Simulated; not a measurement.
# Fe2ClO2, revPBE0: a self-consistent calculation at fixed positions

Program: an electronic-structure code (development build), plane waves with its own PAW datasets. The cell is a crystal's, with a point defect. It was generated, and needn't be a real material.

## Input

Lengths are in Å, energies in eV and positions fractional. Keys for the starting density, mixing and convergence are left out.

```yaml
crystal:
  lattice:
    - [3.599801, 0.022831, -0.035774]
    - [0.047818, 7.820747, -0.047511]
    - [-0.03125, -0.019816, 3.242156]
  atoms:
    - { symbol: Fe, position: [0.23971, 0.116113, 0.750069], spin: 4.0 }
    - { symbol: Fe, position: [0.748659, 0.883634, 0.250343], spin: -4.0 }
    - { symbol: Cl, position: [0.753574, 0.668338, 0.750928] }
    - { symbol: O, position: [0.249522, 0.955279, 0.253646] }
    - { symbol: O, position: [0.744688, 0.047073, 0.741911] }
kpoints:
  mp_grid: { grid: [5, 3, 6], shift: [0, 0, 0] }
magnetization:
  spin_polarized: true
scf:
  occupations: { method: cold, width: 0.1614 }
hamiltonian:
  pseudopotentials: { kind: paw }
  xc: revpbe0
basis:
  ecutwfc: 420
```

## Result

- Free energy: -11183.6507 eV per cell, -2236.7301 eV per atom (its zero depends on the PAW datasets)
- Energy extrapolated to zero smearing: -11183.6507 eV per cell
- Valence electrons: 51
- k-points at the start of the run: 46
- Spin: collinear
- Total spin moment of the cell: about -1.0 μB

Electrons near each atom are the smooth valence density's integral over a sphere (radii in Å: Fe 1.40, Cl 1.28, O 0.95). The spheres may overlap, only waves up to 11 Å⁻¹ are summed, and the values aren't ionic charges. The spin moments are the program's own, from other spheres that don't overlap.

| Atom | Electrons | Spin moment, μB |
|---|---|---|
| Fe 1 | 15.91 | 3.16 |
| Fe 2 | 15.92 | -3.88 |
| Cl 3 | 6.33 | -0.15 |
| O 4 | 5.86 | -0.13 |
| O 5 | 5.86 | -0.09 |

Long-wave Fourier components of the smooth valence density, as its integral over the cell times exp(-iG·r), in electrons:

| h k l | d, Å | Re | Im |
|---|---|---|---|
| 0 1 0 | 7.820 | 30.3 | 5.53 |
| 0 2 0 | 3.910 | 9.11 | -4.35 |
| 1 0 0 | 3.599 | 0.64 | 4.16 |
| 1 1 0 | 3.285 | -16.0 | -2.56 |
| 1 -1 0 | 3.254 | 16.6 | -1.65 |
| 0 0 1 | 3.241 | -0.35 | 4.19 |
| 0 1 -1 | 3.007 | -14.9 | 1.65 |
| 0 1 1 | 2.982 | 14.1 | -1.54 |
| 1 2 0 | 2.664 | -13.9 | -2.46 |
| 1 -2 0 | 2.632 | 13.7 | -0.96 |
| 0 3 0 | 2.607 | -3.88 | -0.47 |
| 0 2 -1 | 2.510 | -26.8 | 1.48 |
| 0 2 1 | 2.481 | 26.0 | -1.40 |
| 1 0 -1 | 2.432 | -9.64 | -0.77 |

This state isn't known to be the ground state. A hybrid can settle in a wrong state on a partly filled d or f shell, so these values are doubtful.
